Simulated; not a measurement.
# I4Ge2, r2SCAN: a self-consistent calculation at fixed positions

Program: an electronic-structure code (development build), plane waves with its own PAW datasets. The cell is a crystal's, with a point defect. It was generated, and needn't be a real material.

## Input

Lengths are in Å, energies in eV and positions fractional. Keys for the starting density, mixing and convergence are left out.

```yaml
crystal:
  lattice:
    - [6.289187, 3.614686, 0.001438]
    - [-2.083039, 3.591552, -0.007368]
    - [0.007239, -0.009809, 6.868524]
  atoms:
    - { symbol: I, position: [0.066359, 0.069124, 0.052477] }
    - { symbol: Ge, position: [0.530695, 0.468312, 0.989814] }
    - { symbol: Ge, position: [0.175822, 0.419566, 0.245408] }
    - { symbol: I, position: [0.679691, 0.045871, 0.188382] }
    - { symbol: I, position: [0.333237, 0.997346, 0.786427] }
    - { symbol: I, position: [0.812334, 0.514813, 0.748358] }
kpoints:
  mp_grid: { grid: [3, 4, 3], shift: [0.0, 0.0, 0.0] }
magnetization:
  spin_polarized: false
scf:
  occupations: { method: fermi_dirac, width: 0.111 }
  lower_state_search: "off"
hamiltonian:
  pseudopotentials: { kind: paw }
  xc: r2scan
basis:
  ecutwfc: 500
```

## Result

- Free energy: -38713.4142 eV per cell, -6452.2357 eV per atom (its zero depends on the PAW datasets)
- Energy extrapolated to zero smearing: -38713.3899 eV per cell
- Valence electrons: 96
- k-points at the start of the run: 19
- Spin: not polarised

Electrons near each atom are the smooth valence density's integral over a sphere (radii in Å: I 1.40, Ge 1.40). The spheres may overlap, only waves up to 11 Å⁻¹ are summed, and the values aren't ionic charges.

| Atom | Electrons |
|---|---|
| I 1 | 15.46 |
| Ge 2 | 12.86 |
| Ge 3 | 13.16 |
| I 4 | 15.21 |
| I 5 | 15.20 |
| I 6 | 15.13 |

Long-wave Fourier components of the smooth valence density, as the integral over the cell of the density times exp(-iG·r), in electrons:

| h k l | d, Å | Re | Im |
|---|---|---|---|
| 1 0 0 | 7.254 | -1.28 | -0.44 |
| 0 0 1 | 6.869 | 36.2 | -0.90 |
| 1 0 1 | 4.988 | -5.78 | -7.54 |
| 1 0 -1 | 4.987 | -1.24 | 4.66 |
| 0 1 0 | 4.152 | 2.72 | -15.1 |
| 2 0 0 | 3.627 | -10.3 | -11.6 |
| 1 -1 0 | 3.610 | 4.53 | -5.48 |
| 1 1 0 | 3.597 | -3.43 | -11.6 |
| 0 1 -1 | 3.559 | 17.0 | -2.74 |
| 0 1 1 | 3.548 | -4.65 | -13.2 |
| 0 0 2 | 3.434 | -20.6 | -9.29 |
| 2 0 1 | 3.208 | -22.5 | -14.7 |
| 2 0 -1 | 3.207 | 46.6 | -10.0 |
| 1 -1 1 | 3.200 | 52.1 | -7.35 |

This state isn't known to be the ground state.
